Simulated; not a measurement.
# Nb4Si4, PBE: a self-consistent calculation at fixed positions

Program: an electronic-structure code (development build), plane waves with its own PAW datasets. The cell is a known structure type with other elements put in, then strained and with its atoms displaced. It was generated, and needn't be a real material.

## Input

Lengths are in Å, energies in eV and positions fractional. Keys for the starting density, mixing and convergence are left out.

```yaml
crystal:
  lattice:
    - [4.78682, -0.134128, 0.005125]
    - [-0.134128, 4.596831, 0.025272]
    - [0.005125, 0.025272, 4.889555]
  atoms:
    - { symbol: Nb, position: [0.103539, 0.136338, 0.151422] }
    - { symbol: Nb, position: [0.359096, 0.871372, 0.660184] }
    - { symbol: Nb, position: [0.615131, 0.362053, 0.851302] }
    - { symbol: Nb, position: [0.859155, 0.673311, 0.3441] }
    - { symbol: Si, position: [0.83885, 0.82804, 0.825011] }
    - { symbol: Si, position: [0.63362, 0.154, 0.349838] }
    - { symbol: Si, position: [0.344186, 0.647965, 0.149528] }
    - { symbol: Si, position: [0.134873, 0.321607, 0.656289] }
kpoints:
  mp_grid: { grid: [4, 4, 4], shift: [0.0, 0.0, 0.0] }
magnetization:
  spin_polarized: false
scf:
  occupations: { method: fermi_dirac }
  lower_state_search: "off"
hamiltonian:
  pseudopotentials: { kind: paw }
  xc: pbe
basis:
  ecutwfc: 420
```

## Result

- Free energy: -20752.5218 eV per cell, -2594.0652 eV per atom (its zero depends on the PAW datasets)
- Energy extrapolated to zero smearing: -20752.4615 eV per cell
- Valence electrons: 68
- k-points at the start of the run: 36
- Spin: not polarised

Electrons near each atom are the smooth valence density's integral over a sphere (radii in Å: Nb 1.40, Si 1.40). The spheres may overlap, only waves up to 11 Å⁻¹ are summed, and the values aren't ionic charges.

| Atom | Electrons |
|---|---|
| Nb 1 | 12.03 |
| Nb 2 | 12.09 |
| Nb 3 | 12.03 |
| Nb 4 | 11.99 |
| Si 5 | 4.24 |
| Si 6 | 4.16 |
| Si 7 | 4.04 |
| Si 8 | 4.04 |

Long-wave Fourier components of the smooth valence density, as its integral over the cell times exp(-iG·r), in electrons:

| h k l | d, Å | Re | Im |
|---|---|---|---|
| 0 0 1 | 4.889 | 0.59 | 0.33 |
| 1 0 0 | 4.781 | 0.36 | 0.59 |
| 0 1 0 | 4.591 | 2.32 | 0.79 |
| 1 0 1 | 3.423 | 1.79 | -15.2 |
| 1 0 -1 | 3.414 | -1.88 | 15.1 |
| 1 -1 0 | 3.410 | 2.92 | -11.5 |
| 0 1 1 | 3.365 | -0.44 | -11.5 |
| 0 1 -1 | 3.329 | -2.11 | -10.3 |
| 1 1 0 | 3.221 | 1.14 | -10.0 |
| 1 -1 -1 | 2.805 | 4.42 | 11.0 |
| 1 -1 1 | 2.789 | 7.79 | -9.78 |
| 1 1 1 | 2.701 | 8.08 | 7.70 |
| 1 1 -1 | 2.678 | 6.50 | -8.55 |
| 0 0 2 | 2.445 | -8.23 | 0.10 |

This state isn't known to be the ground state.
